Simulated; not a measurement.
# Cs2Sb2O4, r2SCAN: a self-consistent calculation at fixed positions

Program: an electronic-structure code (development build), plane waves with its own PAW datasets. The cell is a slab in vacuum. It was generated, and needn't be a real material.

## Input

Lengths are in Å, energies in eV and positions fractional. Keys for the starting density, mixing and convergence are left out.

```yaml
crystal:
  lattice:
    - [6.352648, 0.0, 0.0]
    - [1.833696, -5.255033, 0.0]
    - [0.0, 0.0, 20.92662424]
  atoms:
    - { symbol: Cs, position: [0.386495, 0.695462, 0.59381886] }
    - { symbol: Cs, position: [0.310488, 0.815357, 0.40618114] }
    - { symbol: Sb, position: [0.939534, 0.464671, 0.47416406] }
    - { symbol: Sb, position: [0.752197, 0.05687, 0.51812321] }
    - { symbol: O, position: [0.658703, 0.406187, 0.45862541] }
    - { symbol: O, position: [0.910632, 0.673987, 0.55367913] }
    - { symbol: O, position: [0.015993, 0.116766, 0.53479783] }
    - { symbol: O, position: [0.784985, 0.84288, 0.44192949] }
kpoints:
  mp_grid: { grid: [3, 4, 1], shift: [0.0, 0.0, 0.0] }
magnetization:
  spin_polarized: false
scf:
  occupations: { method: fermi_dirac }
  lower_state_search: "off"
hamiltonian:
  pseudopotentials: { kind: paw }
  xc: r2scan
efield:
  axis: 3
  dipole_correction: true
basis:
  ecutwfc: 500
```

## Result

- Free energy: -26645.7031 eV per cell, -3330.7129 eV per atom (its zero depends on the PAW datasets)
- Energy extrapolated to zero smearing: -26645.7031 eV per cell
- Valence electrons: 72
- k-points at the start of the run: 7
- Spin: not polarised

Electrons near each atom are the smooth valence density's integral over a sphere (radii in Å: Cs 1.40, Sb 1.40, O 0.95). The spheres may overlap, only waves up to 11 Å⁻¹ are summed, and the values aren't ionic charges.

| Atom | Electrons |
|---|---|
| Cs 1 | 6.68 |
| Cs 2 | 6.69 |
| Sb 3 | 13.43 |
| Sb 4 | 13.64 |
| O 5 | 5.72 |
| O 6 | 5.70 |
| O 7 | 5.78 |
| O 8 | 5.74 |

Long-wave Fourier components of the smooth valence density, as the integral over the cell of the density times exp(-iG·r), in electrons:

| h k l | d, Å | Re | Im |
|---|---|---|---|
| 0 0 1 | 20.927 | -66.8 | -1.11 |
| 0 0 2 | 10.463 | 53.2 | 2.00 |
| 0 0 3 | 6.976 | -35.9 | -2.51 |
| 1 0 0 | 5.998 | 13.3 | 20.0 |
| 1 0 1 | 5.766 | -13.2 | -20.7 |
| 1 0 -1 | 5.766 | -14.6 | -20.8 |
| 0 1 0 | 5.255 | -0.07 | 6.95 |
| 0 0 4 | 5.232 | 19.9 | 2.57 |
| 1 0 2 | 5.204 | 13.6 | 21.8 |
| 1 0 -2 | 5.204 | 16.7 | 22.6 |
| 0 1 1 | 5.097 | 0.05 | -3.72 |
| 0 1 -1 | 5.097 | 0.06 | -5.51 |
| 1 1 0 | 4.817 | 3.42 | -1.82 |
| 0 1 2 | 4.696 | 0.00 | -3.99 |

This state isn't known to be the ground state.
